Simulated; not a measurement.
# K2Cl2As2, PBE: a self-consistent calculation at fixed positions

Program: an electronic-structure code (development build), plane waves with its own PAW datasets. The cell is a known structure type with other elements put in, at an estimated volume. It was generated, and needn't be a real material.

## Input

Lengths are in Å, energies in eV and positions fractional. Keys for the starting density, mixing and convergence are left out.

```yaml
crystal:
  lattice:
    - [4.430622, 0.0, 0.0]
    - [-2.215311, 3.837033, 0.0]
    - [0.0, 0.0, 10.719381]
  atoms:
    - { symbol: K, position: [0.0, 0.0, 0.0] }
    - { symbol: K, position: [0.0, 0.0, 0.5] }
    - { symbol: Cl, position: [0.3333, 0.6667, 0.75] }
    - { symbol: Cl, position: [0.6666, 0.3333, 0.25] }
    - { symbol: As, position: [0.3333, 0.6667, 0.25] }
    - { symbol: As, position: [0.6666, 0.3333, 0.75] }
kpoints:
  mp_grid: { grid: [5, 5, 2], shift: [0.0, 0.0, 0.0] }
magnetization:
  spin_polarized: false
scf:
  occupations: { method: gaussian, width: 0.0152 }
  lower_state_search: "off"
hamiltonian:
  pseudopotentials: { kind: paw }
  xc: pbe
basis:
  ecutwfc: 420
```

## Result

- Free energy: -14947.4172 eV per cell, -2491.2362 eV per atom (its zero depends on the PAW datasets)
- Energy extrapolated to zero smearing: -14947.4170 eV per cell
- Valence electrons: 62
- k-points at the start of the run: 18
- Spin: not polarised

Electrons near each atom are the smooth valence density's integral over a sphere (radii in Å: K 1.40, Cl 1.28, As 1.40). The spheres may overlap, only waves up to 11 Å⁻¹ are summed, and the values aren't ionic charges.

| Atom | Electrons |
|---|---|
| K 1 | 7.81 |
| K 2 | 7.81 |
| Cl 3 | 6.20 |
| Cl 4 | 6.20 |
| As 5 | 13.81 |
| As 6 | 13.81 |

Long-wave Fourier components of the smooth valence density, as its integral over the cell times exp(-iG·r), in electrons:

| h k l | d, Å | Re | Im |
|---|---|---|---|
| 0 0 2 | 5.360 | -23.0 | 0.00 |
| 0 1 0 | 3.837 | -4.07 | 0.00 |
| 1 0 0 | 3.837 | -4.08 | -0.01 |
| 1 -1 0 | 3.837 | -4.08 | -0.01 |
| 0 1 1 | 3.613 | 12.0 | 0.00 |
| 0 1 -1 | 3.613 | -12.0 | 0.00 |
| 1 0 1 | 3.613 | -12.0 | 0.00 |
| 1 0 -1 | 3.613 | 12.0 | 0.00 |
| 1 -1 1 | 3.613 | 12.0 | 0.00 |
| 1 -1 -1 | 3.613 | -12.0 | 0.00 |
| 0 1 2 | 3.120 | 24.3 | 0.00 |
| 0 1 -2 | 3.120 | 24.3 | 0.00 |
| 1 0 2 | 3.120 | 24.3 | 0.00 |
| 1 0 -2 | 3.120 | 24.3 | 0.00 |

This state isn't known to be the ground state.
